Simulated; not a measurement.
# Sc4I3Cl, a composed functional: a self-consistent calculation at fixed positions

Program: an electronic-structure code (development build), plane waves with its own PAW datasets. The cell is a known structure type with other elements put in, then strained and with its atoms displaced. It was generated, and needn't be a real material.

## Input

Lengths are in Å, energies in eV and positions fractional. Keys for the starting density, mixing and convergence are left out.

```yaml
crystal:
  lattice:
    - [6.275174, 0.032416, -0.143428]
    - [0.032416, 6.20323, 0.064357]
    - [-0.143428, 0.064357, 6.184178]
  atoms:
    - { symbol: Sc, position: [0.034554, 0.021463, 0.991668] }
    - { symbol: Sc, position: [0.492943, 0.478793, 0.983147] }
    - { symbol: Sc, position: [0.506989, 0.003828, 0.443419] }
    - { symbol: Sc, position: [0.039776, 0.57012, 0.471377] }
    - { symbol: I, position: [0.943804, 0.474459, 0.027832] }
    - { symbol: I, position: [0.047976, 0.03079, 0.51067] }
    - { symbol: I, position: [0.495535, 0.994908, 0.956971] }
    - { symbol: Cl, position: [0.527968, 0.458312, 0.476701] }
kpoints:
  mp_grid: { grid: [3, 3, 3], shift: [0.5, 0.5, 0.5] }
magnetization:
  spin_polarized: false
scf:
  occupations: { method: methfessel_paxton, width: 0.1618 }
  lower_state_search: "off"
hamiltonian:
  pseudopotentials: { kind: paw }
  xc: { exchange: r2scan, correlation: pbe }
basis:
  ecutwfc: 500
```

## Result

- Free energy: -32230.7175 eV per cell, -4028.8397 eV per atom (its zero depends on the PAW datasets)
- Energy extrapolated to zero smearing: -32230.7185 eV per cell
- Valence electrons: 102
- k-points at the start of the run: 14
- Spin: not polarised

Electrons near each atom are the smooth valence density's integral over a sphere (radii in Å: Sc 1.40, I 1.40, Cl 1.28). The spheres may overlap, only waves up to 11 Å⁻¹ are summed, and the values aren't ionic charges.

| Atom | Electrons |
|---|---|
| Sc 1 | 9.44 |
| Sc 2 | 9.36 |
| Sc 3 | 9.35 |
| Sc 4 | 9.37 |
| I 5 | 15.19 |
| I 6 | 15.17 |
| I 7 | 15.16 |
| Cl 8 | 6.20 |

Long-wave Fourier components of the smooth valence density, as its integral over the cell times exp(-iG·r), in electrons:

| h k l | d, Å | Re | Im |
|---|---|---|---|
| 1 0 0 | 6.270 | 6.86 | -3.14 |
| 0 1 0 | 6.202 | 9.78 | -4.95 |
| 0 0 1 | 6.178 | 8.82 | -2.01 |
| 1 0 -1 | 4.506 | -9.45 | 9.76 |
| 1 1 0 | 4.434 | -6.47 | -8.64 |
| 0 1 1 | 4.424 | -8.11 | 1.99 |
| 1 -1 0 | 4.385 | -8.17 | -8.88 |
| 0 1 -1 | 4.332 | -8.58 | -8.58 |
| 1 0 1 | 4.303 | -6.92 | 3.49 |
| 1 -1 -1 | 3.658 | -9.08 | -3.16 |
| 1 1 -1 | 3.633 | -10.3 | -10.9 |
| 1 1 1 | 3.573 | -8.99 | -4.08 |
| 1 -1 1 | 3.499 | -10.4 | 4.92 |
| 2 0 0 | 3.135 | 54.8 | -5.75 |

This state isn't known to be the ground state.
